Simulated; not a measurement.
# Ge2Al2Nd, PBE: a self-consistent calculation at fixed positions

Program: an electronic-structure code (development build), plane waves with its own PAW datasets. The cell is strained, with displaced atoms. It was generated, and needn't be a real material.

## Input

Lengths are in Å, energies in eV and positions fractional. Keys for the starting density, mixing and convergence are left out.

```yaml
crystal:
  lattice:
    - [2.087548, 3.650614, -0.009822]
    - [-2.095106, 3.654978, -0.01819]
    - [0.013393, -0.025882, 6.936052]
  atoms:
    - { symbol: Ge, position: [0.329099, 0.32272, 0.266438] }
    - { symbol: Ge, position: [0.690042, 0.680851, 0.729947] }
    - { symbol: Al, position: [0.344405, 0.322443, 0.649904] }
    - { symbol: Al, position: [0.682908, 0.658577, 0.367787] }
    - { symbol: Nd, position: [0.011462, 0.986899, 0.010617] }
kpoints:
  mp_grid: { grid: [5, 5, 3], shift: [0.0, 0.5, 0.0] }
magnetization:
  spin_polarized: false
scf:
  occupations: { method: gaussian, width: 0.0776 }
  lower_state_search: "off"
hamiltonian:
  pseudopotentials: { kind: paw }
  xc: pbe
basis:
  ecutwfc: 420
```

## Result

- Free energy: -16996.0719 eV per cell, -3399.2144 eV per atom (its zero depends on the PAW datasets)
- Energy extrapolated to zero smearing: -16996.0326 eV per cell
- Valence electrons: 48
- k-points at the start of the run: 38
- Spin: not polarised

Electrons near each atom are the smooth valence density's integral over a sphere (radii in Å: Ge 1.40, Al 1.40, Nd 1.40). The spheres may overlap, only waves up to 11 Å⁻¹ are summed, and the values aren't ionic charges.

| Atom | Electrons |
|---|---|
| Ge 1 | 13.24 |
| Ge 2 | 13.28 |
| Al 3 | 2.21 |
| Al 4 | 2.22 |
| Nd 5 | 11.54 |

Long-wave Fourier components of the smooth valence density, as its integral over the cell times exp(-iG·r), in electrons:

| h k l | d, Å | Re | Im |
|---|---|---|---|
| 0 0 1 | 6.936 | 6.08 | -0.67 |
| 1 1 0 | 3.653 | -6.55 | 1.09 |
| 0 1 0 | 3.633 | -2.15 | 0.73 |
| 1 0 0 | 3.627 | -1.93 | 0.05 |
| 0 0 2 | 3.468 | -13.2 | -1.47 |
| 1 1 -1 | 3.242 | -5.61 | 1.78 |
| 0 1 -1 | 3.228 | 25.7 | 0.56 |
| 1 1 1 | 3.222 | 23.6 | -1.38 |
| 1 0 -1 | 3.214 | 25.7 | -1.39 |
| 1 0 1 | 3.213 | -8.97 | -0.33 |
| 0 1 1 | 3.209 | -8.82 | 0.10 |
| 1 1 -2 | 2.525 | 18.6 | -0.60 |
| 0 1 -2 | 2.518 | 8.92 | 1.01 |
| 1 0 -2 | 2.507 | 8.80 | 0.02 |

This state isn't known to be the ground state.
